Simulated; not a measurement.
# F8Fe4, PBE: a self-consistent calculation at fixed positions

Program: an electronic-structure code (development build), plane waves with its own PAW datasets. The cell is a known structure type with other elements put in, at an estimated volume. It was generated, and needn't be a real material.

## Input

Lengths are in Å, energies in eV and positions fractional. Keys for the starting density, mixing and convergence are left out.

```yaml
crystal:
  lattice:
    - [4.749326, 0.0, 3.198849]
    - [0.0, 4.749326, 0.0]
    - [4.749326, 0.0, -3.198849]
  atoms:
    - { symbol: F, position: [0.1525, 0.305, 0.1525] }
    - { symbol: F, position: [0.6525, 0.305, 0.6525] }
    - { symbol: F, position: [0.3475, 0.805, 0.8475] }
    - { symbol: F, position: [0.8475, 0.805, 0.3475] }
    - { symbol: F, position: [0.3475, 0.695, 0.3475] }
    - { symbol: F, position: [0.8475, 0.695, 0.8475] }
    - { symbol: F, position: [0.1525, 0.195, 0.6525] }
    - { symbol: F, position: [0.6525, 0.195, 0.1525] }
    - { symbol: Fe, position: [0.0, 0.0, 0.0], spin: 4.0 }
    - { symbol: Fe, position: [0.5, 0.0, 0.5], spin: -4.0 }
    - { symbol: Fe, position: [0.0, 0.5, 0.5], spin: 4.0 }
    - { symbol: Fe, position: [0.5, 0.5, 0.0], spin: -4.0 }
kpoints:
  mp_grid: { grid: [4, 4, 4], shift: [0.0, 0.0, 0.0] }
magnetization:
  spin_polarized: true
scf:
  occupations: { method: fermi_dirac, width: 0.0267 }
hamiltonian:
  pseudopotentials: { kind: paw }
  xc: pbe
basis:
  ecutwfc: 420
```

## Result

- Free energy: -24389.1834 eV per cell, -2032.4320 eV per atom (its zero depends on the PAW datasets)
- Energy extrapolated to zero smearing: -24389.1827 eV per cell
- Valence electrons: 120
- k-points at the start of the run: 30
- Spin: collinear
- Total spin moment of the cell: about 0.0 μB

Electrons near each atom are the smooth valence density's integral over a sphere (radii in Å: F 0.96, Fe 1.40). The spheres may overlap, only waves up to 11 Å⁻¹ are summed, and the values aren't ionic charges. The spin moments are the program's own, from other spheres that don't overlap.

| Atom | Electrons | Spin moment, μB |
|---|---|---|
| F 1 | 6.74 | 0.05 |
| F 2 | 6.74 | -0.05 |
| F 3 | 6.74 | -0.05 |
| F 4 | 6.74 | 0.05 |
| F 5 | 6.74 | -0.05 |
| F 6 | 6.74 | 0.05 |
| F 7 | 6.74 | 0.05 |
| F 8 | 6.74 | -0.05 |
| Fe 9 | 15.46 | 3.37 |
| Fe 10 | 15.46 | -3.37 |
| Fe 11 | 15.46 | 3.37 |
| Fe 12 | 15.46 | -3.37 |

Long-wave Fourier components of the smooth valence density, as its integral over the cell times exp(-iG·r), in electrons:

| h k l | d, Å | Re | Im |
|---|---|---|---|
| 1 1 1 | 3.358 | 53.0 | 0.00 |
| 1 -1 1 | 3.358 | 53.0 | 0.00 |
| 0 0 2 | 2.653 | 28.4 | 0.00 |
| 1 1 -1 | 2.653 | 28.3 | 0.00 |
| 1 -1 -1 | 2.653 | 28.3 | 0.00 |
| 2 0 0 | 2.653 | 28.3 | 0.00 |
| 0 2 0 | 2.375 | 10.4 | 0.00 |
| 2 0 2 | 2.375 | 10.4 | 0.00 |
| 0 1 2 | 2.316 | -32.3 | 0.00 |
| 0 1 -2 | 2.316 | 32.3 | 0.00 |
| 2 1 0 | 2.316 | -32.4 | 0.00 |
| 2 -1 0 | 2.316 | 32.4 | 0.00 |
| 1 2 1 | 2.124 | 20.8 | 0.00 |
| 1 -2 1 | 2.124 | -20.8 | 0.00 |

A later search on this cell and these settings reached a state 10 meV per atom lower, so the state above isn't the ground state.
